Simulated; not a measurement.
# ReF6Rb, a composed functional: a self-consistent calculation at fixed positions

Program: an electronic-structure code (development build), plane waves with its own PAW datasets. The cell is a crystal's, with a point defect. It was generated, and needn't be a real material. It carries a charge of +2 e.

## Input

Lengths are in Å, energies in eV and positions fractional. Keys for the starting density, mixing and convergence are left out.

```yaml
crystal:
  lattice:
    - [2.929116, 5.389304, -0.176381]
    - [-2.938642, 5.394804, 0.031433]
    - [-0.163603, -0.065882, 4.645878]
  atoms:
    - { symbol: Re, position: [0.019437, 0.006539, 0.000333] }
    - { symbol: F, position: [0.348308, 0.849187, 0.215577] }
    - { symbol: F, position: [0.833644, 0.317227, 0.235779] }
    - { symbol: F, position: [0.784637, 0.866185, 0.18404] }
    - { symbol: F, position: [0.198131, 0.113849, 0.730813] }
    - { symbol: F, position: [0.141, 0.673256, 0.838097] }
    - { symbol: F, position: [0.671739, 0.177297, 0.787282] }
    - { symbol: Rb, position: [0.681379, 0.658597, 0.71973] }
kpoints:
  mp_grid: { grid: [4, 4, 4], shift: [0.0, 0.5, 0.5] }
magnetization:
  spin_polarized: false
scf:
  occupations: { method: fermi_dirac, width: 0.0244 }
  lower_state_search: "off"
hamiltonian:
  pseudopotentials: { kind: paw }
  xc: { exchange: { b88: 0.34, rpw86: 0.66 }, correlation: lyp }
total_charge: 2
basis:
  ecutwfc: 420
```

## Result

- Free energy: -19103.4293 eV per cell, -2387.9287 eV per atom (its zero depends on the PAW datasets)
- Energy extrapolated to zero smearing: -19103.4293 eV per cell
- Valence electrons: 64
- k-points at the start of the run: 32
- Spin: not polarised

Electrons near each atom are the smooth valence density's integral over a sphere (radii in Å: Re 1.40, F 0.96, Rb 1.40). The spheres may overlap, only waves up to 11 Å⁻¹ are summed, and the values aren't ionic charges.

| Atom | Electrons |
|---|---|
| Re 1 | 13.22 |
| F 2 | 6.56 |
| F 3 | 6.52 |
| F 4 | 6.46 |
| F 5 | 6.49 |
| F 6 | 6.52 |
| F 7 | 6.51 |
| Rb 8 | 7.39 |

Long-wave Fourier components of the smooth valence density, as the integral over the cell of the density times exp(-iG·r), in electrons:

| h k l | d, Å | Re | Im |
|---|---|---|---|
| 1 1 0 | 5.391 | 13.4 | -8.26 |
| 0 1 0 | 5.154 | 17.6 | 4.86 |
| 1 0 0 | 5.139 | 12.2 | 5.85 |
| 0 0 1 | 4.636 | 17.8 | 5.52 |
| 1 0 -1 | 3.579 | 5.14 | -0.17 |
| 1 1 -1 | 3.564 | 16.1 | 5.84 |
| 0 1 1 | 3.534 | 13.7 | 0.47 |
| 1 1 1 | 3.468 | 5.55 | 2.51 |
| 0 1 -1 | 3.366 | 6.26 | 5.53 |
| 1 0 1 | 3.320 | 15.2 | -1.10 |
| 1 2 0 | 3.067 | 1.63 | -7.36 |
| 2 1 0 | 3.058 | 1.36 | -0.32 |
| 1 -1 0 | 2.928 | -0.27 | -2.00 |
| 2 2 0 | 2.695 | -10.8 | 0.23 |

This state isn't known to be the ground state.
